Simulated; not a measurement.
# DyRu3B2Fe4Ho4, r2SCAN: a self-consistent calculation at fixed positions

Program: an electronic-structure code (development build), plane waves with its own PAW datasets. The cell is a stack of two films. It was generated, and needn't be a real material.

## Input

Lengths are in Å, energies in eV and positions fractional. Keys for the starting density, mixing and convergence are left out.

```yaml
crystal:
  lattice:
    - [3.35377, -0.029421, 0.173107]
    - [0.04039, -4.640738, -0.048746]
    - [0.974224, 0.199828, 19.053804]
  atoms:
    - { symbol: Dy, position: [0.326017, 0.838074, 0.236179] }
    - { symbol: Ru, position: [0.799448, 0.101545, 0.091244] }
    - { symbol: Ru, position: [0.799818, 0.599134, 0.094663] }
    - { symbol: Ru, position: [0.826982, 0.330635, 0.228995] }
    - { symbol: B, position: [0.356449, 0.865005, 0.045201] }
    - { symbol: B, position: [0.325859, 0.352833, 0.138439] }
    - { symbol: Fe, position: [0.947274, 0.517703, 0.344743] }
    - { symbol: Fe, position: [0.009573, 0.572806, 0.525999] }
    - { symbol: Fe, position: [0.020356, 0.575382, 0.691536] }
    - { symbol: Fe, position: [0.000693, 0.559936, 0.853275] }
    - { symbol: Ho, position: [0.447036, 0.07925, 0.428972] }
    - { symbol: Ho, position: [0.485179, 0.060249, 0.597232] }
    - { symbol: Ho, position: [0.483685, 0.075223, 0.775997] }
    - { symbol: Ho, position: [0.495877, 0.077921, 0.935093] }
kpoints:
  mp_grid: { grid: [5, 4, 1], shift: [0.0, 0.5, 0.0] }
magnetization:
  spin_polarized: false
scf:
  occupations: { method: fermi_dirac }
  lower_state_search: standard
hamiltonian:
  pseudopotentials: { kind: paw }
  xc: r2scan
basis:
  ecutwfc: 500
```

## Result

- Free energy: -91840.9141 eV per cell, -6560.0653 eV per atom (its zero depends on the PAW datasets)
- Energy extrapolated to zero smearing: -91839.7769 eV per cell
- Valence electrons: 222
- k-points at the start of the run: 10
- Spin: not polarised

Electrons near each atom are the smooth valence density's integral over a sphere (radii in Å: Dy 1.40, Ru 1.40, B 1.15, Fe 1.40, Ho 1.40). The spheres may overlap, only waves up to 11 Å⁻¹ are summed, and the values aren't ionic charges.

| Atom | Electrons |
|---|---|
| Dy 1 | 17.93 |
| Ru 2 | 15.77 |
| Ru 3 | 15.63 |
| Ru 4 | 15.20 |
| B 5 | 2.86 |
| B 6 | 3.00 |
| Fe 7 | 15.33 |
| Fe 8 | 15.13 |
| Fe 9 | 15.09 |
| Fe 10 | 15.17 |
| Ho 11 | 18.82 |
| Ho 12 | 18.86 |
| Ho 13 | 18.87 |
| Ho 14 | 18.95 |

Long-wave Fourier components of the smooth valence density, as its integral over the cell times exp(-iG·r), in electrons:

| h k l | d, Å | Re | Im |
|---|---|---|---|
| 0 0 1 | 18.975 | 0.93 | -7.30 |
| 0 0 2 | 9.487 | -12.2 | -7.79 |
| 0 0 3 | 6.325 | -16.7 | 2.62 |
| 0 0 4 | 4.744 | -6.27 | -6.98 |
| 0 1 0 | 4.639 | 11.6 | -8.90 |
| 0 1 -1 | 4.530 | 4.09 | -11.9 |
| 0 1 1 | 4.484 | 9.67 | 7.31 |
| 0 1 -2 | 4.205 | 8.57 | -7.68 |
| 0 1 2 | 4.131 | 22.3 | -6.79 |
| 0 0 5 | 3.795 | -4.88 | -8.20 |
| 0 1 -3 | 3.781 | 4.97 | -0.55 |
| 0 1 3 | 3.702 | -5.17 | 2.00 |
| 0 1 -4 | 3.354 | 0.48 | -11.8 |
| 1 0 1 | 3.349 | 9.34 | 8.30 |

This state isn't known to be the ground state.
